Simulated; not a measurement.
# GdBr3Nd4S4, r2SCAN: a self-consistent calculation at fixed positions

Program: an electronic-structure code (development build), plane waves with its own PAW datasets. The cell is a crystal's, with a point defect. It was generated, and needn't be a real material.

## Input

Lengths are in Å, energies in eV and positions fractional. Keys for the starting density, mixing and convergence are left out.

```yaml
crystal:
  lattice:
    - [7.041215, -0.044716, -0.002204]
    - [-1.174491, 6.957249, -0.026251]
    - [-0.002239, -0.027504, 7.190095]
  atoms:
    - { symbol: Gd, position: [0.051106, 0.276185, 0.089571] }
    - { symbol: Br, position: [0.892595, 0.282876, 0.621316] }
    - { symbol: Br, position: [0.954532, 0.761363, 0.888623] }
    - { symbol: Br, position: [0.08132, 0.748219, 0.393272] }
    - { symbol: Nd, position: [0.288703, 0.216125, 0.492133] }
    - { symbol: Nd, position: [0.653609, 0.352948, 0.011116] }
    - { symbol: Nd, position: [0.716288, 0.776508, 0.557289] }
    - { symbol: Nd, position: [0.309612, 0.697956, 0.034495] }
    - { symbol: S, position: [0.531884, 0.982751, 0.242475] }
    - { symbol: S, position: [0.445847, 0.47183, 0.767712] }
    - { symbol: S, position: [0.443838, 0.98267, 0.753459] }
    - { symbol: S, position: [0.581635, 0.54478, 0.266735] }
kpoints:
  mp_grid: { grid: [3, 3, 3], shift: [0.0, 0.0, 0.0] }
magnetization:
  spin_polarized: false
scf:
  occupations: { method: fermi_dirac, width: 0.0572 }
  lower_state_search: standard
hamiltonian:
  pseudopotentials: { kind: paw }
  xc: r2scan
total_charge: -2
basis:
  ecutwfc: 500
```

## Result

- Free energy: -50711.1102 eV per cell, -4225.9259 eV per atom (its zero depends on the PAW datasets)
- Energy extrapolated to zero smearing: -50710.7769 eV per cell
- Valence electrons: 121
- k-points at the start of the run: 14
- Spin: not polarised

Electrons near each atom are the smooth valence density's integral over a sphere (radii in Å: Gd 1.40, Br 1.40, Nd 1.40, S 1.32). The spheres may overlap, only waves up to 11 Å⁻¹ are summed, and the values aren't ionic charges.

| Atom | Electrons |
|---|---|
| Gd 1 | 15.99 |
| Br 2 | 6.14 |
| Br 3 | 6.22 |
| Br 4 | 6.19 |
| Nd 5 | 11.57 |
| Nd 6 | 11.87 |
| Nd 7 | 11.58 |
| Nd 8 | 11.67 |
| S 9 | 5.35 |
| S 10 | 5.55 |
| S 11 | 5.38 |
| S 12 | 5.60 |

Long-wave Fourier components of the smooth valence density, as its integral over the cell times exp(-iG·r), in electrons:

| h k l | d, Å | Re | Im |
|---|---|---|---|
| 0 0 1 | 7.190 | 10.0 | -4.15 |
| 0 1 0 | 6.949 | -9.72 | -6.06 |
| 1 0 0 | 6.936 | -5.47 | -3.70 |
| 1 -1 0 | 5.397 | 5.27 | 4.24 |
| 0 1 -1 | 5.016 | -9.12 | -9.24 |
| 1 0 -1 | 4.997 | 9.75 | -0.09 |
| 1 0 1 | 4.987 | -2.85 | -7.40 |
| 0 1 1 | 4.978 | -18.5 | -4.46 |
| 1 1 0 | 4.533 | -4.48 | -10.9 |
| 1 -1 1 | 4.326 | -13.9 | 10.1 |
| 1 -1 -1 | 4.307 | -24.3 | 4.05 |
| 1 1 -1 | 3.845 | 30.7 | -5.38 |
| 1 1 1 | 3.824 | 18.2 | -7.85 |
| 0 0 2 | 3.595 | 22.1 | -15.0 |

This state isn't known to be the ground state.
